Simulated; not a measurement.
# RhO2Gd2, a composed functional: a self-consistent calculation at fixed positions

Program: an electronic-structure code (development build), plane waves with its own PAW datasets. The cell is a known structure type with other elements put in, at an estimated volume. It was generated, and needn't be a real material.

## Input

Lengths are in Å, energies in eV and positions fractional. Keys for the starting density, mixing and convergence are left out.

```yaml
crystal:
  lattice:
    - [0.0, 3.717242, 0.0]
    - [3.717242, 0.0, 0.0]
    - [1.858621, 1.858621, -5.876581]
  atoms:
    - { symbol: Rh, position: [0.0, 0.0, 0.0], spin: 1.0 }
    - { symbol: O, position: [0.25, 0.75, 0.5] }
    - { symbol: O, position: [0.75, 0.25, 0.5] }
    - { symbol: Gd, position: [0.33894, 0.33894, 0.32212], spin: -7.0 }
    - { symbol: Gd, position: [0.66106, 0.66106, 0.67788], spin: 7.0 }
kpoints:
  mp_grid: { grid: [3, 3, 2], shift: [0, 0, 0] }
magnetization:
  spin_polarized: true
scf:
  occupations: { method: methfessel_paxton, width: 0.045 }
hamiltonian:
  pseudopotentials: { kind: paw }
  xc:
    exchange: pbe
    correlation: pbe
    exx: [{ coeff: 0.163, omega: 0.567 }, { coeff: 0.066 }]
basis:
  ecutwfc: 420
```

## Result

The hybrid ran on the mesh above. Its free energy and density were then corrected to a 5×5×3 mesh, by adding the change that a PBE run showed between the two meshes.

- Free energy: -26210.9284 eV per cell, -5242.1857 eV per atom (its zero depends on the PAW datasets)
- Valence electrons: 65
- k-points at the start of the run: 8
- Spin: collinear
- Total spin moment of the cell: about 0.1 μB

Electrons near each atom are the smooth valence density's integral over a sphere (radii in Å: Rh 1.40, O 0.95, Gd 1.40). The spheres may overlap, only waves up to 11 Å⁻¹ are summed, and the values aren't ionic charges. The spin moments are the program's own, from other spheres that don't overlap.

| Atom | Electrons | Spin moment, μB |
|---|---|---|
| Rh 1 | 16.02 | 0.97 |
| O 2 | 5.91 | 0.02 |
| O 3 | 5.91 | 0.02 |
| Gd 4 | 16.15 | -6.77 |
| Gd 5 | 16.15 | 6.76 |

Long-wave Fourier components of the smooth valence density, as its integral over the cell times exp(-iG·r), in electrons:

| h k l | d, Å | Re | Im |
|---|---|---|---|
| 0 0 1 | 5.877 | -9.45 | 0.00 |
| 0 1 0 | 3.544 | -0.47 | 0.00 |
| 0 1 1 | 3.544 | -0.48 | 0.00 |
| 1 0 0 | 3.544 | -0.47 | 0.00 |
| 1 0 1 | 3.544 | -0.48 | 0.00 |
| 0 0 2 | 2.938 | 7.07 | 0.00 |
| 0 1 2 | 2.697 | 28.7 | 0.00 |
| 0 1 -1 | 2.697 | 28.7 | 0.00 |
| 1 0 2 | 2.697 | 28.7 | 0.00 |
| 1 0 -1 | 2.697 | 28.7 | 0.00 |
| 1 1 1 | 2.628 | 19.5 | 0.00 |
| 1 -1 0 | 2.628 | 19.5 | 0.00 |
| 1 1 0 | 2.399 | 8.88 | 0.00 |
| 1 1 2 | 2.399 | 8.87 | 0.00 |

This state isn't known to be the ground state.
